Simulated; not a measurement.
# Ge3Te3, r2SCAN: a self-consistent calculation at fixed positions

Program: an electronic-structure code (development build), plane waves with its own PAW datasets. The cell is a slab in vacuum. It was generated, and needn't be a real material.

## Input

Lengths are in Å, energies in eV and positions fractional. Keys for the starting density, mixing and convergence are left out.

```yaml
crystal:
  lattice:
    - [6.038893, 0.0, 0.0]
    - [-0.030926, 4.288093, 0.0]
    - [0.0, 0.0, 21.3228432]
  atoms:
    - { symbol: Ge, position: [0.756896, 0.252558, 0.39863352] }
    - { symbol: Ge, position: [0.243154, 0.760105, 0.50521405] }
    - { symbol: Ge, position: [0.750408, 0.255736, 0.60136648] }
    - { symbol: Te, position: [0.23957, 0.268087, 0.40206206] }
    - { symbol: Te, position: [0.755859, 0.76619, 0.50120566] }
    - { symbol: Te, position: [0.261687, 0.262635, 0.5982068] }
kpoints:
  mp_grid: { grid: [3, 4, 1], shift: [0.0, 0.5, 0.0] }
magnetization:
  spin_polarized: false
scf:
  occupations: { method: gaussian, width: 0.0114 }
  lower_state_search: "off"
hamiltonian:
  pseudopotentials: { kind: paw }
  xc: r2scan
efield:
  axis: 3
  dipole_correction: true
basis:
  ecutwfc: 500
```

## Result

- Free energy: -33891.5513 eV per cell, -5648.5919 eV per atom (its zero depends on the PAW datasets)
- Energy extrapolated to zero smearing: -33891.5513 eV per cell
- Valence electrons: 90
- k-points at the start of the run: 6
- Spin: not polarised

Electrons near each atom are the smooth valence density's integral over a sphere (radii in Å: Ge 1.40, Te 1.40). The spheres may overlap, only waves up to 11 Å⁻¹ are summed, and the values aren't ionic charges.

| Atom | Electrons |
|---|---|
| Ge 1 | 12.42 |
| Ge 2 | 12.56 |
| Ge 3 | 12.44 |
| Te 4 | 14.00 |
| Te 5 | 14.02 |
| Te 6 | 14.02 |

Long-wave Fourier components of the smooth valence density, as its integral over the cell times exp(-iG·r), in electrons:

| h k l | d, Å | Re | Im |
|---|---|---|---|
| 0 0 1 | 21.323 | -77.7 | 0.59 |
| 0 0 2 | 10.661 | 46.6 | -1.12 |
| 0 0 3 | 7.108 | -10.7 | 1.54 |
| 1 0 0 | 6.039 | 1.50 | -1.59 |
| 1 0 1 | 5.810 | -1.12 | -0.09 |
| 1 0 -1 | 5.810 | -1.68 | 2.64 |
| 0 0 4 | 5.331 | -15.4 | -1.89 |
| 1 0 2 | 5.254 | 0.57 | 1.59 |
| 1 0 -2 | 5.254 | 1.67 | -2.70 |
| 1 0 3 | 4.602 | 0.00 | -2.15 |
| 1 0 -3 | 4.602 | -1.58 | 1.95 |
| 0 1 0 | 4.288 | -0.97 | -23.3 |
| 0 0 5 | 4.265 | 23.3 | 2.17 |
| 0 1 1 | 4.204 | 0.02 | 14.5 |

This state isn't known to be the ground state.
